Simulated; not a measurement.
# Pb2Br2Te2, HSE06: a self-consistent calculation at fixed positions

Program: an electronic-structure code (development build), plane waves with its own PAW datasets. The cell is a known structure type with other elements put in, at an estimated volume. It was generated, and needn't be a real material.

## Input

Lengths are in Å, energies in eV and positions fractional. Keys for the starting density, mixing and convergence are left out.

```yaml
crystal:
  lattice:
    - [4.41385, 0.0, 0.0]
    - [0.0, 4.41385, 0.0]
    - [0.0, 0.0, 9.166441]
  atoms:
    - { symbol: Pb, position: [0.25, 0.25, 0.16392] }
    - { symbol: Pb, position: [0.75, 0.75, 0.83608] }
    - { symbol: Br, position: [0.25, 0.25, 0.66297] }
    - { symbol: Br, position: [0.75, 0.75, 0.33703] }
    - { symbol: Te, position: [0.75, 0.25, 0.0] }
    - { symbol: Te, position: [0.25, 0.75, 0.0] }
kpoints:
  mp_grid: { grid: [3, 3, 1], shift: [0, 0, 0] }
magnetization:
  spin_polarized: false
scf:
  occupations: { method: fermi_dirac }
hamiltonian:
  pseudopotentials: { kind: paw }
  xc: hse06
basis:
  ecutwfc: 420
```

## Result

The hybrid ran on the mesh above. Its free energy and density were then corrected to a 4×4×2 mesh, by adding the change that a PBE run showed between the two meshes.

- Free energy: -43354.5734 eV per cell, -7225.7622 eV per atom (its zero depends on the PAW datasets)
- Valence electrons: 74
- k-points at the start of the run: 3
- Spin: not polarised

Electrons near each atom are the smooth valence density's integral over a sphere (radii in Å: Pb 1.40, Br 1.40, Te 1.40). The spheres may overlap, only waves up to 11 Å⁻¹ are summed, and the values aren't ionic charges.

| Atom | Electrons |
|---|---|
| Pb 1 | 12.27 |
| Pb 2 | 12.27 |
| Br 3 | 6.00 |
| Br 4 | 6.00 |
| Te 5 | 14.48 |
| Te 6 | 14.48 |

Long-wave Fourier components of the smooth valence density, as its integral over the cell times exp(-iG·r), in electrons:

| h k l | d, Å | Re | Im |
|---|---|---|---|
| 0 0 1 | 9.166 | 36.1 | 0.00 |
| 0 0 2 | 4.583 | 10.5 | 0.00 |
| 0 1 1 | 3.977 | -8.77 | 0.00 |
| 0 1 -1 | 3.977 | 8.77 | 0.00 |
| 1 0 1 | 3.977 | -8.77 | 0.00 |
| 1 0 -1 | 3.977 | 8.77 | 0.00 |
| 0 1 2 | 3.179 | -19.6 | 0.00 |
| 0 1 -2 | 3.179 | 19.6 | 0.00 |
| 1 0 2 | 3.179 | -19.6 | 0.00 |
| 1 0 -2 | 3.179 | 19.6 | 0.00 |
| 1 1 0 | 3.121 | -2.21 | 0.00 |
| 1 -1 0 | 3.121 | 2.21 | 0.00 |
| 0 0 3 | 3.055 | 9.72 | 0.00 |
| 1 1 1 | 2.954 | 13.7 | 0.00 |

This state isn't known to be the ground state.
